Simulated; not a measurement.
# As4Sn2Zn2, a composed functional: a self-consistent calculation at fixed positions

Program: an electronic-structure code (development build), plane waves with its own PAW datasets. The cell is a crystal's, with a point defect. It was generated, and needn't be a real material.

## Input

Lengths are in Å, energies in eV and positions fractional. Keys for the starting density, mixing and convergence are left out.

```yaml
crystal:
  lattice:
    - [0.001, 5.867419, 0.00041]
    - [5.866712, 0.001, 0.002854]
    - [2.931003, 2.9338, -5.86743]
  atoms:
    - { symbol: As, position: [0.516521, 0.499917, 0.994981] }
    - { symbol: Sn, position: [0.241868, 0.750462, 0.506526] }
    - { symbol: As, position: [0.368742, 0.354371, 0.758098] }
    - { symbol: As, position: [0.637737, 0.1395, 0.234872] }
    - { symbol: As, position: [0.862104, 0.910621, 0.751949] }
    - { symbol: Sn, position: [0.131223, 0.62766, 0.235966] }
    - { symbol: Zn, position: [0.997652, 0.007678, 0.98756] }
    - { symbol: Zn, position: [0.760703, 0.25543, 0.495191] }
kpoints:
  mp_grid: { grid: [4, 4, 3], shift: [0.0, 0.0, 0.5] }
magnetization:
  spin_polarized: false
scf:
  occupations: { method: gaussian, width: 0.061 }
  lower_state_search: "off"
hamiltonian:
  pseudopotentials: { kind: paw }
  xc:
    exchange: { pbe: { weight: 1.0, kappa: 0.457, mu: 0.2286 } }
    correlation: lyp
basis:
  ecutwfc: 420
```

## Result

- Free energy: -38070.2258 eV per cell, -4758.7782 eV per atom (its zero depends on the PAW datasets)
- Energy extrapolated to zero smearing: -38070.2254 eV per cell
- Valence electrons: 112
- k-points at the start of the run: 26
- Spin: not polarised

Electrons near each atom are the smooth valence density's integral over a sphere (radii in Å: As 1.40, Sn 1.40, Zn 1.40). The spheres may overlap, only waves up to 11 Å⁻¹ are summed, and the values aren't ionic charges.

| Atom | Electrons |
|---|---|
| As 1 | 14.09 |
| Sn 2 | 12.40 |
| As 3 | 14.09 |
| As 4 | 14.15 |
| As 5 | 14.12 |
| Sn 6 | 12.54 |
| Zn 7 | 11.48 |
| Zn 8 | 11.43 |

Long-wave Fourier components of the smooth valence density, as its integral over the cell times exp(-iG·r), in electrons:

| h k l | d, Å | Re | Im |
|---|---|---|---|
| 0 0 1 | 5.869 | 4.53 | 2.88 |
| 0 1 0 | 5.250 | 0.69 | -4.74 |
| 1 0 0 | 5.249 | -2.01 | 2.44 |
| 1 0 1 | 5.248 | -2.23 | 2.80 |
| 0 1 1 | 5.246 | -1.35 | 1.14 |
| 1 1 1 | 4.149 | 0.14 | 0.09 |
| 1 -1 0 | 4.148 | 2.62 | 1.73 |
| 1 1 0 | 3.389 | 39.7 | 39.2 |
| 1 -1 1 | 3.388 | 34.3 | 41.5 |
| 1 1 2 | 3.387 | 37.9 | -41.3 |
| 1 -1 -1 | 3.386 | 38.6 | -42.2 |
| 0 1 -1 | 3.257 | -1.80 | -3.06 |
| 1 0 -1 | 3.256 | -4.98 | 0.07 |
| 1 0 2 | 3.255 | 0.24 | -0.20 |

This state isn't known to be the ground state.
